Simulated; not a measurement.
# Ga3Mg3Ce3, PBE: a self-consistent calculation at fixed positions

Program: an electronic-structure code (development build), plane waves with its own PAW datasets. The cell is strained, with displaced atoms. It was generated, and needn't be a real material.

## Input

Lengths are in Å, energies in eV and positions fractional. Keys for the starting density, mixing and convergence are left out.

```yaml
crystal:
  lattice:
    - [3.702713, 6.42887, 0.020328]
    - [-4.130753, 6.675999, 0.040303]
    - [-0.01207, 0.021151, 4.564512]
  atoms:
    - { symbol: Ga, position: [0.056736, 0.997771, 0.095008] }
    - { symbol: Ga, position: [0.357397, 0.359223, 0.414414] }
    - { symbol: Ga, position: [0.656268, 0.6843, 0.530746] }
    - { symbol: Mg, position: [0.769136, 0.239899, 0.492741] }
    - { symbol: Mg, position: [0.299746, 0.989842, 0.525996] }
    - { symbol: Mg, position: [0.993493, 0.794376, 0.5601] }
    - { symbol: Ce, position: [0.36725, 0.563957, 0.952735] }
    - { symbol: Ce, position: [0.616414, 0.964791, 0.017363] }
    - { symbol: Ce, position: [0.946186, 0.388905, 0.992899] }
kpoints:
  mp_grid: { grid: [3, 3, 4], shift: [0.5, 0.5, 0.5] }
magnetization:
  spin_polarized: false
scf:
  occupations: { method: fermi_dirac }
  lower_state_search: "off"
hamiltonian:
  pseudopotentials: { kind: paw }
  xc: pbe
basis:
  ecutwfc: 420
```

## Result

- Free energy: -36848.1860 eV per cell, -4094.2429 eV per atom (its zero depends on the PAW datasets)
- Energy extrapolated to zero smearing: -36847.7836 eV per cell
- Valence electrons: 105
- k-points at the start of the run: 18
- Spin: not polarised

Electrons near each atom are the smooth valence density's integral over a sphere (radii in Å: Ga 1.40, Mg 1.40, Ce 1.40). The spheres may overlap, only waves up to 11 Å⁻¹ are summed, and the values aren't ionic charges.

| Atom | Electrons |
|---|---|
| Ga 1 | 12.07 |
| Ga 2 | 12.05 |
| Ga 3 | 12.01 |
| Mg 4 | 8.97 |
| Mg 5 | 8.99 |
| Mg 6 | 8.93 |
| Ce 7 | 9.38 |
| Ce 8 | 9.29 |
| Ce 9 | 9.32 |

Long-wave Fourier components of the smooth valence density, as its integral over the cell times exp(-iG·r), in electrons:

| h k l | d, Å | Re | Im |
|---|---|---|---|
| 0 1 0 | 6.911 | 4.85 | 1.81 |
| 1 1 0 | 6.542 | 6.76 | -2.42 |
| 1 0 0 | 6.531 | -0.09 | -0.33 |
| 0 0 1 | 4.564 | -12.9 | -3.91 |
| 1 2 0 | 3.918 | 7.04 | -13.4 |
| 1 -1 0 | 3.911 | 14.3 | -1.32 |
| 0 1 1 | 3.825 | -5.85 | -6.13 |
| 0 1 -1 | 3.793 | 13.0 | 1.46 |
| 1 1 1 | 3.759 | 7.48 | -5.23 |
| 1 0 1 | 3.742 | 5.75 | -4.58 |
| 1 0 -1 | 3.740 | 15.0 | -2.11 |
| 1 1 -1 | 3.728 | 1.36 | 1.34 |
| 2 1 0 | 3.709 | 22.4 | -9.34 |
| 0 2 0 | 3.456 | 4.62 | 10.5 |

This state isn't known to be the ground state.
